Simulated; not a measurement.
# Ge4Cu4La2, HSE06: a self-consistent calculation at fixed positions

Program: an electronic-structure code (development build), plane waves with its own PAW datasets. The cell is a known structure type with other elements put in, then strained and with its atoms displaced. It was generated, and needn't be a real material.

## Input

Lengths are in Å, energies in eV and positions fractional. Keys for the starting density, mixing and convergence are left out.

```yaml
crystal:
  lattice:
    - [4.327495, -0.00164, 0.090269]
    - [-0.00164, 4.245974, 0.001201]
    - [0.212509, 0.002827, 10.390281]
  atoms:
    - { symbol: Ge, position: [0.006274, 0.508389, 0.878479] }
    - { symbol: Ge, position: [0.484665, 0.992395, 0.116195] }
    - { symbol: Cu, position: [0.973588, 0.500647, 0.635381] }
    - { symbol: Cu, position: [0.500155, 0.001711, 0.373117] }
    - { symbol: La, position: [0.985137, 0.494225, 0.249311] }
    - { symbol: La, position: [0.478932, 0.000146, 0.766688] }
    - { symbol: Ge, position: [0.999272, 0.985093, 0.487713] }
    - { symbol: Ge, position: [0.492659, 0.516026, 0.50631] }
    - { symbol: Cu, position: [0.012217, 0.984257, 0.000114] }
    - { symbol: Cu, position: [0.523368, 0.503568, 0.999152] }
kpoints:
  mp_grid: { grid: [3, 3, 1], shift: [0, 0, 0] }
magnetization:
  spin_polarized: false
scf:
  occupations: { method: fermi_dirac }
hamiltonian:
  pseudopotentials: { kind: paw }
  xc: hse06
basis:
  ecutwfc: 420
```

## Result

The hybrid ran on the mesh above. Its free energy and density were then corrected to a 4×4×2 mesh, by adding the change that a PBE run showed between the two meshes.

- Free energy: -56194.7235 eV per cell, -5619.4724 eV per atom (its zero depends on the PAW datasets)
- Valence electrons: 154
- k-points at the start of the run: 5
- Spin: not polarised

Electrons near each atom are the smooth valence density's integral over a sphere (radii in Å: Ge 1.40, Cu 1.40, La 1.40). The spheres may overlap, only waves up to 11 Å⁻¹ are summed, and the values aren't ionic charges.

| Atom | Electrons |
|---|---|
| Ge 1 | 13.16 |
| Ge 2 | 13.10 |
| Cu 3 | 18.71 |
| Cu 4 | 18.77 |
| La 5 | 8.08 |
| La 6 | 8.13 |
| Ge 7 | 12.96 |
| Ge 8 | 12.95 |
| Cu 9 | 18.76 |
| Cu 10 | 18.73 |

Long-wave Fourier components of the smooth valence density, as its integral over the cell times exp(-iG·r), in electrons:

| h k l | d, Å | Re | Im |
|---|---|---|---|
| 0 0 1 | 10.384 | 5.88 | 0.53 |
| 0 0 2 | 5.192 | 42.9 | 2.77 |
| 1 0 0 | 4.325 | -0.01 | 1.63 |
| 0 1 0 | 4.246 | -0.06 | 5.01 |
| 1 0 1 | 4.052 | -0.96 | 24.3 |
| 1 0 -1 | 3.935 | 1.20 | -27.1 |
| 0 1 1 | 3.931 | -0.25 | -27.9 |
| 0 1 -1 | 3.929 | 0.55 | 29.4 |
| 0 0 3 | 3.461 | 20.2 | -3.29 |
| 1 0 2 | 3.393 | -0.37 | -8.29 |
| 0 1 2 | 3.288 | 2.35 | 17.2 |
| 0 1 -2 | 3.286 | 2.14 | -9.12 |
| 1 0 -2 | 3.257 | -4.30 | 8.96 |
| 1 -1 0 | 3.031 | -8.08 | -7.84 |

This state isn't known to be the ground state.
